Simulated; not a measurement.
# K2OsBr6, PBE: a self-consistent calculation at fixed positions

Program: an electronic-structure code (development build), plane waves with its own PAW datasets. The cell is strained, with displaced atoms. It was generated, and needn't be a real material.

## Input

Lengths are in Å, energies in eV and positions fractional. Keys for the starting density, mixing and convergence are left out.

```yaml
crystal:
  lattice:
    - [-0.134331, 4.98505, 4.778805]
    - [4.978701, -0.084536, 4.72901]
    - [5.128745, 5.085299, -0.23458]
  atoms:
    - { symbol: K, position: [0.230211, 0.2899, 0.220176] }
    - { symbol: K, position: [0.804992, 0.704119, 0.751427] }
    - { symbol: Os, position: [0.02576, 0.990639, 0.01879] }
    - { symbol: Br, position: [0.767319, 0.236425, 0.26489] }
    - { symbol: Br, position: [0.226264, 0.766222, 0.27433] }
    - { symbol: Br, position: [0.208862, 0.765025, 0.758401] }
    - { symbol: Br, position: [0.752101, 0.279998, 0.760143] }
    - { symbol: Br, position: [0.26492, 0.236255, 0.726901] }
    - { symbol: Br, position: [0.78099, 0.763782, 0.236961] }
kpoints:
  mp_grid: { grid: [3, 3, 3], shift: [0.5, 0.0, 0.0] }
magnetization:
  spin_polarized: false
scf:
  occupations: { method: fermi_dirac }
  lower_state_search: "off"
hamiltonian:
  pseudopotentials: { kind: paw }
  xc: pbe
basis:
  ecutwfc: 420
```

## Result

- Free energy: -31165.8228 eV per cell, -3462.8692 eV per atom (its zero depends on the PAW datasets)
- Energy extrapolated to zero smearing: -31165.6832 eV per cell
- Valence electrons: 76
- k-points at the start of the run: 14
- Spin: not polarised

Electrons near each atom are the smooth valence density's integral over a sphere (radii in Å: K 1.40, Os 1.40, Br 1.40). The spheres may overlap, only waves up to 11 Å⁻¹ are summed, and the values aren't ionic charges.

| Atom | Electrons |
|---|---|
| K 1 | 7.81 |
| K 2 | 7.84 |
| Os 3 | 14.97 |
| Br 4 | 6.12 |
| Br 5 | 6.23 |
| Br 6 | 6.13 |
| Br 7 | 6.08 |
| Br 8 | 6.16 |
| Br 9 | 6.27 |

Long-wave Fourier components of the smooth valence density, as its integral over the cell times exp(-iG·r), in electrons:

| h k l | d, Å | Re | Im |
|---|---|---|---|
| 0 0 1 | 5.985 | 13.9 | -1.34 |
| 1 0 0 | 5.825 | 20.2 | -2.32 |
| 0 1 0 | 5.749 | 10.9 | 0.69 |
| 1 1 1 | 5.617 | 13.5 | -3.05 |
| 0 1 1 | 5.115 | 8.94 | -2.91 |
| 1 0 1 | 5.075 | 9.11 | -3.17 |
| 1 1 0 | 4.863 | 8.91 | 1.31 |
| 1 0 -1 | 3.629 | 14.4 | -0.61 |
| 1 1 2 | 3.605 | 13.9 | 0.84 |
| 1 -1 0 | 3.600 | 13.0 | -6.93 |
| 0 1 -1 | 3.578 | 13.5 | 2.77 |
| 2 1 1 | 3.448 | 13.0 | -2.52 |
| 1 2 1 | 3.428 | 13.6 | -3.47 |
| 0 1 2 | 3.131 | 8.65 | -1.58 |

This state isn't known to be the ground state.
